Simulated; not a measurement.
# Na4Te2O10, BLYP: a self-consistent calculation at fixed positions

Program: an electronic-structure code (development build), plane waves with its own PAW datasets. The cell is a known structure type with other elements put in, at an estimated volume. It was generated, and needn't be a real material.

## Input

Lengths are in Å, energies in eV and positions fractional. Keys for the starting density, mixing and convergence are left out.

```yaml
crystal:
  lattice:
    - [0.0, 5.426532, 0.0]
    - [6.219999, -2.713266, 0.0]
    - [-2.24712, 2.713266, -5.934617]
  atoms:
    - { symbol: Na, position: [0.293, 0.3966, 0.8174] }
    - { symbol: Na, position: [0.2862, 0.8966, 0.3174] }
    - { symbol: Na, position: [0.60829, 0.03743, 0.81365] }
    - { symbol: Na, position: [0.61549, 0.53743, 0.31365] }
    - { symbol: Te, position: [0.9504, 0.7151, 0.8143] }
    - { symbol: Te, position: [0.9504, 0.2151, 0.3143] }
    - { symbol: O, position: [0.6899, 0.5059, 0.9485] }
    - { symbol: O, position: [0.8675, 0.0059, 0.4485] }
    - { symbol: O, position: [0.2527, 0.9067, 0.6845] }
    - { symbol: O, position: [0.9695, 0.4067, 0.1845] }
    - { symbol: O, position: [0.0897, 0.4762, 0.554] }
    - { symbol: O, position: [0.8325, 0.9762, 0.054] }
    - { symbol: O, position: [0.5915, 0.2369, 0.4457] }
    - { symbol: O, position: [0.1997, 0.7369, 0.9457] }
    - { symbol: O, position: [0.2958, 0.2092, 0.184] }
    - { symbol: O, position: [0.7294, 0.7092, 0.684] }
kpoints:
  mp_grid: { grid: [4, 3, 3], shift: [0.5, 0.0, 0.5] }
magnetization:
  spin_polarized: false
scf:
  occupations: { method: fermi_dirac, width: 0.0222 }
  lower_state_search: "off"
hamiltonian:
  pseudopotentials: { kind: paw }
  xc: blyp
basis:
  ecutwfc: 420
```

## Result

- Free energy: -25632.7829 eV per cell, -1602.0489 eV per atom (its zero depends on the PAW datasets)
- Energy extrapolated to zero smearing: -25632.7735 eV per cell
- Valence electrons: 128
- k-points at the start of the run: 18
- Spin: not polarised

Electrons near each atom are the smooth valence density's integral over a sphere (radii in Å: Na 1.40, Te 1.40, O 0.95). The spheres may overlap, only waves up to 11 Å⁻¹ are summed, and the values aren't ionic charges.

| Atom | Electrons |
|---|---|
| Na 1 | 8.35 |
| Na 2 | 8.35 |
| Na 3 | 8.48 |
| Na 4 | 8.48 |
| Te 5 | 16.26 |
| Te 6 | 16.26 |
| O 7 | 5.67 |
| O 8 | 5.67 |
| O 9 | 5.67 |
| O 10 | 5.67 |
| O 11 | 5.84 |
| O 12 | 5.84 |
| O 13 | 5.67 |
| O 14 | 5.67 |
| O 15 | 5.79 |
| O 16 | 5.79 |

Long-wave Fourier components of the smooth valence density, as its integral over the cell times exp(-iG·r), in electrons:

| h k l | d, Å | Re | Im |
|---|---|---|---|
| 0 1 -1 | 5.169 | 24.4 | 13.8 |
| 1 0 0 | 4.805 | 16.6 | 7.02 |
| 1 -1 1 | 4.805 | 16.6 | -7.02 |
| 1 0 1 | 4.320 | 1.55 | -4.97 |
| 1 -1 0 | 4.320 | -1.55 | -4.97 |
| 0 1 1 | 3.570 | -28.7 | 4.91 |
| 1 0 -1 | 3.336 | -0.85 | 2.30 |
| 1 -1 2 | 3.336 | 0.85 | 2.30 |
| 1 1 0 | 3.294 | -1.15 | 2.27 |
| 1 -2 1 | 3.294 | 1.15 | 2.27 |
| 0 0 2 | 2.967 | -21.6 | 24.7 |
| 1 1 -1 | 2.909 | 23.6 | 25.9 |
| 1 -2 2 | 2.909 | 23.6 | -25.9 |
| 0 2 0 | 2.909 | 3.60 | 3.45 |

This state isn't known to be the ground state.
